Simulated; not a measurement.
# YTe4Au2Cs2, r2SCAN: a self-consistent calculation at fixed positions

Program: an electronic-structure code (development build), plane waves with its own PAW datasets. The cell is a known structure type with other elements put in, at an estimated volume. It was generated, and needn't be a real material.

## Input

Lengths are in Å, energies in eV and positions fractional. Keys for the starting density, mixing and convergence are left out.

```yaml
crystal:
  lattice:
    - [6.52141, 0.0, 0.0]
    - [3.260705, -7.597623, 0.0]
    - [0.0, 0.0, -6.531431]
  atoms:
    - { symbol: "Y", position: [0.0, 0.0, 0.0] }
    - { symbol: Te, position: [0.13618, 0.21242, 0.24098] }
    - { symbol: Te, position: [0.86382, 0.78758, 0.24098] }
    - { symbol: Te, position: [0.3486, 0.78758, 0.75902] }
    - { symbol: Te, position: [0.6514, 0.21242, 0.75902] }
    - { symbol: Au, position: [0.0, 0.0, 0.5] }
    - { symbol: Au, position: [0.5, 0.0, 0.0] }
    - { symbol: Cs, position: [0.5, 0.5, 0.2603] }
    - { symbol: Cs, position: [0.0, 0.5, 0.7397] }
kpoints:
  mp_grid: { grid: [3, 3, 3], shift: [0.0, 0.0, 0.0] }
magnetization:
  spin_polarized: false
scf:
  occupations: { method: fermi_dirac }
  lower_state_search: "off"
hamiltonian:
  pseudopotentials: { kind: paw }
  xc: r2scan
basis:
  ecutwfc: 500
```

## Result

- Free energy: -69545.7233 eV per cell, -7727.3026 eV per atom (its zero depends on the PAW datasets)
- Energy extrapolated to zero smearing: -69545.6285 eV per cell
- Valence electrons: 131
- k-points at the start of the run: 8
- Spin: not polarised

Electrons near each atom are the smooth valence density's integral over a sphere (radii in Å: Y 1.40, Te 1.40, Au 1.40, Cs 1.40). The spheres may overlap, only waves up to 11 Å⁻¹ are summed, and the values aren't ionic charges.

| Atom | Electrons |
|---|---|
| Y 1 | 9.13 |
| Te 2 | 14.20 |
| Te 3 | 14.20 |
| Te 4 | 14.20 |
| Te 5 | 14.20 |
| Au 6 | 17.82 |
| Au 7 | 17.83 |
| Cs 8 | 6.68 |
| Cs 9 | 6.68 |

Long-wave Fourier components of the smooth valence density, as its integral over the cell times exp(-iG·r), in electrons:

| h k l | d, Å | Re | Im |
|---|---|---|---|
| 0 1 0 | 7.598 | 43.6 | 0.00 |
| 0 0 1 | 6.531 | 11.3 | 0.00 |
| 1 0 0 | 5.993 | 10.8 | 0.00 |
| 1 1 0 | 5.993 | 10.8 | 0.00 |
| 0 1 1 | 4.953 | 9.33 | 0.00 |
| 0 1 -1 | 4.953 | 9.33 | 0.00 |
| 1 0 1 | 4.416 | -22.4 | -20.0 |
| 1 0 -1 | 4.416 | -22.4 | 20.0 |
| 1 1 1 | 4.416 | -22.4 | 20.0 |
| 1 1 -1 | 4.416 | -22.4 | -20.0 |
| 1 2 0 | 4.000 | 5.91 | 0.00 |
| 1 -1 0 | 4.000 | 5.91 | 0.00 |
| 0 2 0 | 3.799 | 3.00 | 0.00 |
| 1 2 1 | 3.411 | -20.1 | 45.3 |

This state isn't known to be the ground state.
